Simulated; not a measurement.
# Ge6Sc10, PBE: a self-consistent calculation at fixed positions

Program: an electronic-structure code (development build), plane waves with its own PAW datasets. The cell is a known structure type with other elements put in, then strained and with its atoms displaced. It was generated, and needn't be a real material.

## Input

Lengths are in Å, energies in eV and positions fractional. Keys for the starting density, mixing and convergence are left out.

```yaml
crystal:
  lattice:
    - [8.538759, -0.243031, -0.119547]
    - [-4.479851, 7.2684, 0.070029]
    - [-0.081005, 0.008024, 5.541931]
  atoms:
    - { symbol: Ge, position: [0.587096, 0.977846, 0.239912] }
    - { symbol: Ge, position: [0.574656, 0.573572, 0.78328] }
    - { symbol: Ge, position: [0.992229, 0.600406, 0.239063] }
    - { symbol: Ge, position: [0.418015, 0.016834, 0.746712] }
    - { symbol: Ge, position: [0.411644, 0.429294, 0.242884] }
    - { symbol: Ge, position: [0.993408, 0.3842, 0.746269] }
    - { symbol: Sc, position: [0.335944, 0.663631, 0.99561] }
    - { symbol: Sc, position: [0.658093, 0.332478, 0.499824] }
    - { symbol: Sc, position: [0.69413, 0.349394, 0.994954] }
    - { symbol: Sc, position: [0.309615, 0.663181, 0.473152] }
    - { symbol: Sc, position: [0.205281, 0.99355, 0.238646] }
    - { symbol: Sc, position: [0.241426, 0.221785, 0.725799] }
    - { symbol: Sc, position: [0.99796, 0.223428, 0.24241] }
    - { symbol: Sc, position: [0.758977, 2.7e-05, 0.723746] }
    - { symbol: Sc, position: [0.778891, 0.765753, 0.25676] }
    - { symbol: Sc, position: [0.004718, 0.7763, 0.755357] }
kpoints:
  mp_grid: { grid: [3, 3, 3], shift: [0.0, 0.0, 0.0] }
magnetization:
  spin_polarized: false
scf:
  occupations: { method: gaussian, width: 0.0549 }
  lower_state_search: "off"
hamiltonian:
  pseudopotentials: { kind: paw }
  xc: pbe
basis:
  ecutwfc: 420
```

## Result

- Free energy: -47138.2508 eV per cell, -2946.1407 eV per atom (its zero depends on the PAW datasets)
- Energy extrapolated to zero smearing: -47138.2377 eV per cell
- Valence electrons: 194
- k-points at the start of the run: 14
- Spin: not polarised

Electrons near each atom are the smooth valence density's integral over a sphere (radii in Å: Ge 1.40, Sc 1.40). The spheres may overlap, only waves up to 11 Å⁻¹ are summed, and the values aren't ionic charges.

| Atom | Electrons |
|---|---|
| Ge 1 | 12.99 |
| Ge 2 | 12.97 |
| Ge 3 | 13.10 |
| Ge 4 | 12.98 |
| Ge 5 | 12.97 |
| Ge 6 | 13.01 |
| Sc 7 | 9.67 |
| Sc 8 | 9.62 |
| Sc 9 | 9.69 |
| Sc 10 | 9.63 |
| Sc 11 | 9.43 |
| Sc 12 | 9.45 |
| Sc 13 | 9.41 |
| Sc 14 | 9.44 |
| Sc 15 | 9.45 |
| Sc 16 | 9.42 |

Long-wave Fourier components of the smooth valence density, as its integral over the cell times exp(-iG·r), in electrons:

| h k l | d, Å | Re | Im |
|---|---|---|---|
| 1 -1 0 | 7.513 | -10.2 | -0.06 |
| 1 0 0 | 7.140 | -11.3 | 0.51 |
| 0 1 0 | 7.138 | -13.0 | 0.47 |
| 0 0 1 | 5.540 | 2.49 | -1.40 |
| 1 -1 -1 | 4.515 | -1.55 | 1.51 |
| 1 0 -1 | 4.427 | -1.29 | 4.69 |
| 1 -1 1 | 4.405 | 3.39 | -2.12 |
| 0 1 1 | 4.380 | 4.64 | 5.04 |
| 0 1 -1 | 4.373 | -13.1 | 1.00 |
| 1 0 1 | 4.329 | -1.59 | -1.34 |
| 2 -1 0 | 4.263 | -7.94 | -5.79 |
| 1 -2 0 | 4.261 | -11.1 | 0.20 |
| 1 1 0 | 4.057 | -3.50 | -0.80 |
| 2 -2 0 | 3.757 | 4.57 | -3.99 |

This state isn't known to be the ground state.
